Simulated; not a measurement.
# Te4Au4I4, r2SCAN: a self-consistent calculation at fixed positions

Program: an electronic-structure code (development build), plane waves with its own PAW datasets. The cell is strained, with displaced atoms. It was generated, and needn't be a real material.

## Input

Lengths are in Å, energies in eV and positions fractional. Keys for the starting density, mixing and convergence are left out.

```yaml
crystal:
  lattice:
    - [7.146897, 0.041443, 0.056592]
    - [0.043207, 7.400307, -0.058385]
    - [-1.931695, -0.064848, 6.798941]
  atoms:
    - { symbol: Te, position: [0.680377, 0.128569, 0.002434] }
    - { symbol: Te, position: [0.323888, 0.617492, 0.507648] }
    - { symbol: Te, position: [0.336704, 0.858934, 0.024379] }
    - { symbol: Te, position: [0.672868, 0.375185, 0.480473] }
    - { symbol: Au, position: [0.449538, 0.128584, 0.237019] }
    - { symbol: Au, position: [0.540433, 0.630748, 0.261708] }
    - { symbol: Au, position: [0.539769, 0.860187, 0.771601] }
    - { symbol: Au, position: [0.467279, 0.35102, 0.733875] }
    - { symbol: I, position: [0.189241, 0.08298, 0.400311] }
    - { symbol: I, position: [0.81701, 0.59118, 0.101938] }
    - { symbol: I, position: [0.828018, 0.907475, 0.619184] }
    - { symbol: I, position: [0.175902, 0.405552, 0.892916] }
kpoints:
  mp_grid: { grid: [3, 3, 3], shift: [0.0, 0.5, 0.0] }
magnetization:
  spin_polarized: false
scf:
  occupations: { method: gaussian, width: 0.253 }
  lower_state_search: "off"
hamiltonian:
  pseudopotentials: { kind: paw }
  xc: r2scan
basis:
  ecutwfc: 500
```

## Result

- Free energy: -110745.8138 eV per cell, -9228.8178 eV per atom (its zero depends on the PAW datasets)
- Energy extrapolated to zero smearing: -110745.8138 eV per cell
- Valence electrons: 208
- k-points at the start of the run: 14
- Spin: not polarised

Electrons near each atom are the smooth valence density's integral over a sphere (radii in Å: Te 1.40, Au 1.40, I 1.40). The spheres may overlap, only waves up to 11 Å⁻¹ are summed, and the values aren't ionic charges.

| Atom | Electrons |
|---|---|
| Te 1 | 14.14 |
| Te 2 | 14.13 |
| Te 3 | 14.26 |
| Te 4 | 14.21 |
| Au 5 | 18.15 |
| Au 6 | 18.18 |
| Au 7 | 18.03 |
| Au 8 | 18.02 |
| I 9 | 15.20 |
| I 10 | 15.16 |
| I 11 | 15.14 |
| I 12 | 15.12 |

Long-wave Fourier components of the smooth valence density, as the integral over the cell of the density times exp(-iG·r), in electrons:

| h k l | d, Å | Re | Im |
|---|---|---|---|
| 0 1 0 | 7.399 | -0.29 | 0.34 |
| 1 0 0 | 6.890 | -66.6 | -0.11 |
| 0 0 1 | 6.813 | 1.30 | -1.69 |
| 1 0 -1 | 5.653 | 1.31 | -0.11 |
| 1 1 0 | 5.060 | -6.40 | -1.36 |
| 0 1 -1 | 5.052 | 2.16 | 1.61 |
| 1 -1 0 | 5.025 | 6.34 | -1.49 |
| 0 1 1 | 4.973 | 3.55 | 2.47 |
| 1 1 -1 | 4.534 | 4.36 | 0.02 |
| 1 -1 -1 | 4.452 | 2.16 | 2.42 |
| 1 0 1 | 4.306 | -2.12 | 5.67 |
| 1 -1 1 | 3.731 | -63.2 | 6.76 |
| 1 1 1 | 3.713 | -64.6 | -2.84 |
| 0 2 0 | 3.700 | 10.2 | -0.07 |

This state isn't known to be the ground state.
